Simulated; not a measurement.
# Dy8Ge15Ni8, a composed functional: a self-consistent calculation at fixed positions

Program: an electronic-structure code (development build), plane waves with its own PAW datasets. The cell is a crystal's, with a point defect. It was generated, and needn't be a real material.

## Input

Lengths are in Å, energies in eV and positions fractional. Keys for the starting density, mixing and convergence are left out.

```yaml
crystal:
  lattice:
    - [2.107624, 4.353068, 8.29391]
    - [8.236984, -0.123988, 0.12116]
    - [1.879347, 4.245146, -8.17257]
  atoms:
    - { symbol: Dy, position: [0.713438, 0.271519, 0.263027] }
    - { symbol: Dy, position: [0.718261, 0.748499, 0.283983] }
    - { symbol: Dy, position: [0.30788, 0.227182, 0.737863] }
    - { symbol: Dy, position: [0.281017, 0.739672, 0.706778] }
    - { symbol: Dy, position: [0.273567, 0.346922, 0.278116] }
    - { symbol: Dy, position: [0.284753, 0.877343, 0.285263] }
    - { symbol: Dy, position: [0.695668, 0.150788, 0.702946] }
    - { symbol: Dy, position: [0.743139, 0.623867, 0.762231] }
    - { symbol: Ge, position: [0.936472, 0.255217, 0.081025] }
    - { symbol: Ge, position: [0.925344, 0.70539, 0.113932] }
    - { symbol: Ge, position: [0.083007, 0.247526, 0.930214] }
    - { symbol: Ge, position: [0.085675, 0.763701, 0.8667] }
    - { symbol: Ge, position: [0.593119, 0.487858, 0.433321] }
    - { symbol: Ge, position: [0.395814, 0.040999, 0.538009] }
    - { symbol: Ge, position: [0.400575, 0.515467, 0.604113] }
    - { symbol: Ge, position: [0.330258, 0.418457, 0.937084] }
    - { symbol: Ge, position: [0.314331, 0.890338, 0.955801] }
    - { symbol: Ge, position: [0.028038, 0.075087, 0.637531] }
    - { symbol: Ge, position: [0.051468, 0.568794, 0.663929] }
    - { symbol: Ge, position: [0.637717, 0.093074, 0.060864] }
    - { symbol: Ge, position: [0.651512, 0.606191, 0.017429] }
    - { symbol: Ge, position: [0.969421, 0.410652, 0.368814] }
    - { symbol: Ge, position: [0.985354, 0.897564, 0.337674] }
    - { symbol: Ni, position: [0.594778, 0.404365, 0.882511] }
    - { symbol: Ni, position: [0.59311, 0.899551, 0.873955] }
    - { symbol: Ni, position: [0.099169, 0.135483, 0.395933] }
    - { symbol: Ni, position: [0.095868, 0.599114, 0.414384] }
    - { symbol: Ni, position: [0.406768, 0.143582, 0.087325] }
    - { symbol: Ni, position: [0.391605, 0.631748, 0.09739] }
    - { symbol: Ni, position: [0.884517, 0.372369, 0.551764] }
    - { symbol: Ni, position: [0.907809, 0.846705, 0.579077] }
kpoints:
  mp_grid: { grid: [3, 3, 3], shift: [0.0, 0.0, 0.5] }
magnetization:
  spin_polarized: false
scf:
  occupations: { method: fermi_dirac }
  lower_state_search: "off"
hamiltonian:
  pseudopotentials: { kind: paw }
  xc:
    exchange: { pbe: { weight: 1.0, kappa: 0.764, mu: 0.1678 } }
    correlation: pbe
basis:
  ecutwfc: 420
```

## Result

- Free energy: -194896.4863 eV per cell, -6286.9834 eV per atom (its zero depends on the PAW datasets)
- Energy extrapolated to zero smearing: -194893.3492 eV per cell
- Valence electrons: 514
- k-points at the start of the run: 14
- Spin: not polarised

Electrons near each atom are the smooth valence density's integral over a sphere (radii in Å: Dy 1.40, Ge 1.40, Ni 1.38). The spheres may overlap, only waves up to 11 Å⁻¹ are summed, and the values aren't ionic charges.

| Atom | Electrons |
|---|---|
| Dy 1 | 18.13 |
| Dy 2 | 18.00 |
| Dy 3 | 18.09 |
| Dy 4 | 18.18 |
| Dy 5 | 17.90 |
| Dy 6 | 17.81 |
| Dy 7 | 17.79 |
| Dy 8 | 17.86 |
| Ge 9 | 12.95 |
| Ge 10 | 12.92 |
| Ge 11 | 12.88 |
| Ge 12 | 13.16 |
| Ge 13 | 13.03 |
| Ge 14 | 13.18 |
| Ge 15 | 13.29 |
| Ge 16 | 13.36 |
| Ge 17 | 13.44 |
| Ge 18 | 13.14 |
| Ge 19 | 13.41 |
| Ge 20 | 13.21 |
| Ge 21 | 13.21 |
| Ge 22 | 13.53 |
| Ge 23 | 13.08 |
| Ni 24 | 18.00 |
| Ni 25 | 17.70 |
| Ni 26 | 18.00 |
| Ni 27 | 18.21 |
| Ni 28 | 17.88 |
| Ni 29 | 18.01 |
| Ni 30 | 17.98 |
| Ni 31 | 17.97 |

Long-wave Fourier components of the smooth valence density, as the integral over the cell of the density times exp(-iG·r), in electrons:

| h k l | d, Å | Re | Im |
|---|---|---|---|
| 1 0 -1 | 8.230 | -78.1 | 20.0 |
| 1 0 0 | 7.707 | 5.43 | -16.1 |
| 0 0 1 | 7.617 | -3.62 | 7.78 |
| 0 1 0 | 7.524 | -24.5 | -5.96 |
| 1 1 0 | 6.790 | 1.44 | -7.61 |
| 0 1 1 | 6.631 | -2.26 | 0.79 |
| 1 1 -1 | 5.610 | 6.72 | -6.59 |
| 1 -1 -1 | 5.498 | -0.79 | 13.4 |
| 2 0 -1 | 4.664 | -26.8 | -12.3 |
| 1 1 1 | 4.659 | -24.7 | 5.72 |
| 0 1 -1 | 4.610 | 15.4 | 3.14 |
| 1 0 -2 | 4.605 | -9.52 | -13.3 |
| 1 -1 0 | 4.597 | 2.19 | -25.0 |
| 2 1 -1 | 4.465 | -2.98 | -38.2 |

This state isn't known to be the ground state. Spin polarisation was switched off, and a magnetic state may lie much lower.
